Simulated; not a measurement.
# Os4W, r2SCAN: a self-consistent calculation at fixed positions

Program: an electronic-structure code (development build), plane waves with its own PAW datasets. The cell is a known structure type with other elements put in, at an estimated volume. It was generated, and needn't be a real material.

## Input

Lengths are in Å, energies in eV and positions fractional. Keys for the starting density, mixing and convergence are left out.

```yaml
crystal:
  lattice:
    - [0.0, 0.0, 3.797087]
    - [3.061822, -3.061822, 1.898544]
    - [3.061822, 3.061822, -1.898544]
  atoms:
    - { symbol: Os, position: [0.4, 0.8, 0.6] }
    - { symbol: Os, position: [0.2, 0.4, 0.8] }
    - { symbol: Os, position: [0.6, 0.2, 0.4] }
    - { symbol: Os, position: [0.8, 0.6, 0.2] }
    - { symbol: W, position: [0.0, 0.0, 0.0] }
kpoints:
  mp_grid: { grid: [6, 4, 4], shift: [0.0, 0.0, 0.0] }
magnetization:
  spin_polarized: false
scf:
  occupations: { method: fermi_dirac, width: 0.0668 }
  lower_state_search: "off"
hamiltonian:
  pseudopotentials: { kind: paw }
  xc: r2scan
basis:
  ecutwfc: 500
```

## Result

- Free energy: -55987.2359 eV per cell, -11197.4472 eV per atom (its zero depends on the PAW datasets)
- Energy extrapolated to zero smearing: -55987.2017 eV per cell
- Valence electrons: 78
- k-points at the start of the run: 52
- Spin: not polarised

Electrons near each atom are the smooth valence density's integral over a sphere (radii in Å: Os 1.40, W 1.40). The spheres may overlap, only waves up to 11 Å⁻¹ are summed, and the values aren't ionic charges.

| Atom | Electrons |
|---|---|
| Os 1 | 15.20 |
| Os 2 | 15.20 |
| Os 3 | 15.20 |
| Os 4 | 15.20 |
| W 5 | 12.78 |

Long-wave Fourier components of the smooth valence density, as its integral over the cell times exp(-iG·r), in electrons:

| h k l | d, Å | Re | Im |
|---|---|---|---|
| 0 0 1 | 4.330 | -1.95 | 0.00 |
| 0 1 0 | 4.330 | -1.94 | 0.00 |
| 1 0 -1 | 3.227 | -1.80 | 0.00 |
| 1 1 -1 | 3.227 | -1.81 | 0.00 |
| 1 0 0 | 3.227 | -1.80 | 0.00 |
| 1 1 0 | 3.227 | -1.80 | 0.00 |
| 0 1 1 | 3.062 | -1.81 | 0.00 |
| 0 1 -1 | 3.062 | -1.81 | 0.00 |
| 1 0 1 | 2.221 | 29.1 | 0.00 |
| 1 0 -2 | 2.221 | -1.40 | 0.00 |
| 1 1 1 | 2.221 | -1.40 | 0.00 |
| 1 1 -2 | 2.221 | 29.1 | 0.00 |
| 1 2 0 | 2.221 | 29.1 | 0.00 |
| 1 2 -1 | 2.221 | -1.40 | 0.00 |

This state isn't known to be the ground state.
